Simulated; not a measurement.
# Si4Dy2, PBE +U: a self-consistent calculation at fixed positions

Program: an electronic-structure code (development build), plane waves with its own PAW datasets. The cell matches entry 1529989 of the Crystallography Open Database, at 0.987 times its volume per atom.

## Input

Lengths are in Å, energies in eV and positions fractional. Keys for the starting density, mixing and convergence are left out.

```yaml
crystal:
  lattice:
    - [3.81307043, 0.0, 4.09183276]
    - [-1.90653522, 3.30221855, 0.0]
    - [3.81307043, 0.0, -4.09183276]
  atoms:
    - { symbol: Si, position: [0.41665, 0.6667, 0.91665], spin: 0.0 }
    - { symbol: Si, position: [0.91665, 0.6667, 0.41665], spin: 0.0 }
    - { symbol: Si, position: [0.0833, 0.3333, 0.5833], spin: 0.0 }
    - { symbol: Si, position: [0.5833, 0.3333, 0.0833], spin: 0.0 }
    - { symbol: Dy, position: [0.0, 0.0, 0.0], spin: 5.0 }
    - { symbol: Dy, position: [0.5, 0.0, 0.5], spin: -5.0 }
kpoints:
  mp_grid: { grid: [4, 5, 4], shift: [0.5, 0.5, 0.5] }
magnetization:
  spin_polarized: true
scf:
  occupations: { method: fermi_dirac }
hamiltonian:
  pseudopotentials: { kind: paw }
  xc: pbe
  hubbard:
    projectors: all-electron-ortho-atomic
    sites: [{ species: Dy, l: f, u_eff: 6.12 }]
basis:
  ecutwfc: 420
```

## Result

- Free energy: -23754.9952 eV per cell, -3959.1659 eV per atom (its zero depends on the PAW datasets)
- Energy extrapolated to zero smearing: -23754.9435 eV per cell
- Valence electrons: 56
- k-points at the start of the run: 26
- Spin: collinear
- Total spin moment of the cell: about 0.0 μB

Electrons near each atom are the smooth valence density's integral over a sphere (radii in Å: Si 1.40, Dy 1.40). The spheres may overlap, only waves up to 11 Å⁻¹ are summed, and the values aren't ionic charges. The spin moments are the program's own, from other spheres that don't overlap.

| Atom | Electrons | Spin moment, μB |
|---|---|---|
| Si 1 | 4.01 | 0.00 |
| Si 2 | 4.01 | 0.00 |
| Si 3 | 4.01 | 0.00 |
| Si 4 | 4.01 | 0.00 |
| Dy 5 | 17.89 | 5.04 |
| Dy 6 | 17.89 | -5.04 |

Long-wave Fourier components of the smooth valence density, as the integral over the cell of the density times exp(-iG·r), in electrons:

| h k l | d, Å | Re | Im |
|---|---|---|---|
| 1 0 -1 | 4.092 | 21.9 | 0.00 |
| 0 1 0 | 3.302 | 23.9 | 0.00 |
| 1 -1 1 | 3.302 | 23.9 | 0.00 |
| 1 0 1 | 3.302 | 23.9 | 0.00 |
| 1 1 -1 | 2.570 | 23.2 | 0.00 |
| 1 -1 -1 | 2.570 | 23.2 | 0.00 |
| 0 1 -2 | 2.570 | 23.3 | 0.00 |
| 2 -1 0 | 2.570 | 23.3 | 0.00 |
| 0 0 2 | 2.570 | 23.3 | 0.00 |
| 2 0 0 | 2.570 | 23.3 | 0.00 |
| 2 0 -2 | 2.046 | 17.7 | 0.00 |
| 1 -2 1 | 1.907 | 15.7 | 0.00 |
| 1 1 1 | 1.907 | 15.7 | 0.00 |
| 2 -1 2 | 1.907 | 15.8 | 0.00 |

This state isn't known to be the ground state. An open f shell has many self-consistent states, and a run often ends in a higher one.
